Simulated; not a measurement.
# Se2F2Tm2, LDA with spin-orbit coupling: a self-consistent calculation at fixed positions

Program: an electronic-structure code (development build), plane waves with its own PAW datasets. The cell is a known structure type with other elements put in, then strained and with its atoms displaced. It was generated, and needn't be a real material.

## Input

Lengths are in Å, energies in eV and positions fractional. Keys for the starting density, mixing and convergence are left out.

```yaml
crystal:
  lattice:
    - [3.861695, -0.04072, 0.017895]
    - [-0.04072, 3.935043, 0.00297]
    - [0.032118, 0.00533, 7.056775]
  atoms:
    - { symbol: Se, position: [0.211341, 0.219503, 0.653935] }
    - { symbol: Se, position: [0.757826, 0.739177, 0.352393] }
    - { symbol: F, position: [0.721516, 0.218764, 0.990663] }
    - { symbol: F, position: [0.251293, 0.728381, 0.001391] }
    - { symbol: Tm, position: [0.215246, 0.242681, 0.232196], spin: 2, spin_axis: [-0.56532, 0.15988, -0.80923] }
    - { symbol: Tm, position: [0.723557, 0.750967, 0.76908], spin: 2, spin_axis: [-0.56532, 0.15988, -0.80923] }
kpoints:
  mp_grid: { grid: [5, 5, 3], shift: [0.0, 0.5, 0.0] }
magnetization:
  noncollinear: true
  spin_orbit: true
scf:
  occupations: { method: methfessel_paxton, width: 0.0133 }
hamiltonian:
  pseudopotentials: { kind: paw_fr }
  xc: lda
basis:
  ecutwfc: 420
```

## Result

- Free energy: -37757.9525 eV per cell, -6292.9921 eV per atom (its zero depends on the PAW datasets)
- Energy extrapolated to zero smearing: -37757.9525 eV per cell
- Valence electrons: 92
- k-points at the start of the run: 75
- Spin: spinor wavefunctions
- Total spin moment of the cell: about (-1.3, 1.3, -2.2) μB

Electrons near each atom are the smooth valence density's integral over a sphere (radii in Å: Se 1.40, F 0.96, Tm 1.40). The spheres may overlap, only waves up to 11 Å⁻¹ are summed, and the values aren't ionic charges. The spin moments are the program's own, under a smooth weight round each atom that overlaps its neighbours', so an atom can show some of a neighbour's spin and they needn't add up to the total.

| Atom | Electrons | Spin moment (x, y, z), μB |
|---|---|---|
| Se 1 | 15.10 | -0.03, 0.03, -0.05 |
| Se 2 | 15.11 | -0.02, 0.02, -0.04 |
| F 3 | 6.66 | -0.01, 0.01, -0.01 |
| F 4 | 6.66 | -0.01, 0.01, -0.01 |
| Tm 5 | 20.73 | -0.57, 0.56, -1.02 |
| Tm 6 | 20.75 | -0.63, 0.58, -1.00 |

Long-wave Fourier components of the smooth valence density, as its integral over the cell times exp(-iG·r), in electrons:

| h k l | d, Å | Re | Im |
|---|---|---|---|
| 0 0 1 | 7.056 | 0.96 | 0.67 |
| 0 1 0 | 3.934 | 2.86 | 0.29 |
| 1 0 0 | 3.861 | 3.43 | 0.43 |
| 0 0 2 | 3.528 | -29.1 | 1.16 |
| 0 1 1 | 3.439 | -14.3 | 1.65 |
| 0 1 -1 | 3.434 | 13.6 | -2.21 |
| 1 0 1 | 3.400 | -17.1 | -5.08 |
| 1 0 -1 | 3.374 | 11.2 | 4.02 |
| 1 -1 0 | 2.785 | 39.7 | 5.31 |
| 1 1 0 | 2.727 | -38.4 | -8.15 |
| 0 1 2 | 2.629 | -25.5 | -1.61 |
| 0 1 -2 | 2.625 | 23.6 | 3.23 |
| 1 0 2 | 2.617 | -28.3 | -2.66 |
| 1 -1 1 | 2.595 | -19.5 | 1.80 |

This state isn't known to be the ground state. An open f shell has many self-consistent states, and a run often ends in a higher one.
